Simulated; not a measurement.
# Ge3Au4Y4, PBE: a self-consistent calculation at fixed positions

Program: an electronic-structure code (development build), plane waves with its own PAW datasets. The cell is a crystal's, with a point defect. It was generated, and needn't be a real material.

## Input

Lengths are in Å, energies in eV and positions fractional. Keys for the starting density, mixing and convergence are left out.

```yaml
crystal:
  lattice:
    - [6.661265, 3.791054, -0.006783]
    - [-2.248576, 3.839819, 0.025309]
    - [-0.026593, 0.03308, 7.5102]
  atoms:
    - { symbol: Ge, position: [0.143733, 0.403814, 0.775613] }
    - { symbol: Ge, position: [0.329274, 0.976519, 0.312751] }
    - { symbol: Ge, position: [0.822276, 0.462933, 0.31263] }
    - { symbol: Au, position: [0.180548, 0.516168, 0.219353] }
    - { symbol: Au, position: [0.697045, 0.003211, 0.240808] }
    - { symbol: Au, position: [0.335875, 0.015047, 0.736239] }
    - { symbol: Au, position: [0.825555, 0.463564, 0.753811] }
    - { symbol: "Y", position: [0.992622, 0.998023, 0.025148] }
    - { symbol: "Y", position: [0.49888, 0.543538, 0.070945] }
    - { symbol: "Y", position: [0.995958, 0.963069, 0.575959] }
    - { symbol: "Y", position: [0.481437, 0.488872, 0.523011] }
kpoints:
  mp_grid: { grid: [3, 4, 3], shift: [0.0, 0.0, 0.0] }
magnetization:
  spin_polarized: false
scf:
  occupations: { method: fermi_dirac }
  lower_state_search: "off"
hamiltonian:
  pseudopotentials: { kind: paw }
  xc: pbe
basis:
  ecutwfc: 420
```

## Result

- Free energy: -80882.5269 eV per cell, -7352.9570 eV per atom (its zero depends on the PAW datasets)
- Energy extrapolated to zero smearing: -80882.4374 eV per cell
- Valence electrons: 162
- k-points at the start of the run: 19
- Spin: not polarised

Electrons near each atom are the smooth valence density's integral over a sphere (radii in Å: Ge 1.40, Au 1.40, Y 1.40). The spheres may overlap, only waves up to 11 Å⁻¹ are summed, and the values aren't ionic charges.

| Atom | Electrons |
|---|---|
| Ge 1 | 13.35 |
| Ge 2 | 13.10 |
| Ge 3 | 13.15 |
| Au 4 | 18.00 |
| Au 5 | 18.09 |
| Au 6 | 17.99 |
| Au 7 | 17.94 |
| Y 8 | 8.87 |
| Y 9 | 8.87 |
| Y 10 | 8.93 |
| Y 11 | 8.85 |

Long-wave Fourier components of the smooth valence density, as its integral over the cell times exp(-iG·r), in electrons:

| h k l | d, Å | Re | Im |
|---|---|---|---|
| 1 0 0 | 7.664 | 8.31 | -9.27 |
| 0 0 1 | 7.510 | -4.52 | -10.7 |
| 1 0 -1 | 5.368 | -5.26 | -11.4 |
| 1 0 1 | 5.359 | 14.9 | 9.61 |
| 0 1 0 | 4.449 | -8.86 | -7.91 |
| 1 -1 0 | 3.869 | -15.2 | -3.38 |
| 0 1 1 | 3.847 | 7.86 | -4.89 |
| 2 0 0 | 3.832 | -23.7 | 14.0 |
| 1 1 0 | 3.827 | -11.3 | -14.5 |
| 0 1 -1 | 3.809 | -14.3 | 5.74 |
| 0 0 2 | 3.755 | -59.3 | -4.12 |
| 1 -1 -1 | 3.454 | -17.3 | 5.86 |
| 1 -1 1 | 3.424 | 24.2 | 22.5 |
| 1 1 1 | 3.422 | 24.9 | 1.28 |

This state isn't known to be the ground state.
